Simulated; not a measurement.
# Pa, a composed functional: a self-consistent calculation at fixed positions

Program: an electronic-structure code (development build), plane waves with its own PAW datasets. The cell matches entry 2310022 of the Crystallography Open Database, at 1.038 times its volume per atom.

## Input

Lengths are in Å, energies in eV and positions fractional. Keys for the starting density, mixing and convergence are left out.

```yaml
crystal:
  lattice:
    - [-1.986777, 1.986777, 1.639028]
    - [1.986777, -1.986777, 1.639028]
    - [1.986777, 1.986777, -1.639028]
  atoms:
    - { symbol: Pa, position: [0.0, 0.0, 0.0] }
kpoints:
  mp_grid: { grid: [4, 4, 4], shift: [0, 0, 0] }
magnetization:
  spin_polarized: false
scf:
  occupations: { method: fermi_dirac }
hamiltonian:
  pseudopotentials: { kind: paw }
  xc:
    exchange: pbe
    correlation: pbe
    exx: { coeff: 0.172, omega: 0.254 }
basis:
  ecutwfc: 420
```

## Result

The hybrid ran on the mesh above. Its free energy and density were then corrected to a 7×7×6 mesh, by adding the change that a PBE run showed between the two meshes.

- Free energy: -13648.2607 eV per cell, -13648.2607 eV per atom (its zero depends on the PAW datasets)
- Valence electrons: 13
- k-points at the start of the run: 13
- Spin: not polarised

Electrons near each atom are the smooth valence density's integral over a sphere (radii in Å: Pa 1.40). The spheres may overlap, only waves up to 11 Å⁻¹ are summed, and the values aren't ionic charges.

| Atom | Electrons |
|---|---|
| Pa 1 | 9.88 |

Long-wave Fourier components of the smooth valence density, as its integral over the cell times exp(-iG·r), in electrons:

| h k l | d, Å | Re | Im |
|---|---|---|---|
| 1 -1 0 | 2.810 | 4.00 | 0.00 |
| 0 0 1 | 2.810 | 4.03 | 0.00 |
| 0 1 0 | 2.529 | 3.11 | 0.00 |
| 0 1 -1 | 2.529 | 3.12 | 0.00 |
| 1 0 0 | 2.529 | 3.11 | 0.00 |
| 1 0 -1 | 2.529 | 3.12 | 0.00 |
| 1 -1 -1 | 1.987 | 1.51 | 0.00 |
| 1 -1 1 | 1.987 | 1.51 | 0.00 |
| 1 1 -1 | 1.639 | 0.60 | 0.00 |
| 0 1 1 | 1.562 | 0.37 | 0.00 |
| 1 -2 0 | 1.562 | 0.38 | 0.00 |
| 1 -2 1 | 1.562 | 0.38 | 0.00 |
| 2 -1 -1 | 1.562 | 0.38 | 0.00 |
| 0 1 -2 | 1.562 | 0.37 | 0.00 |

This state isn't known to be the ground state.
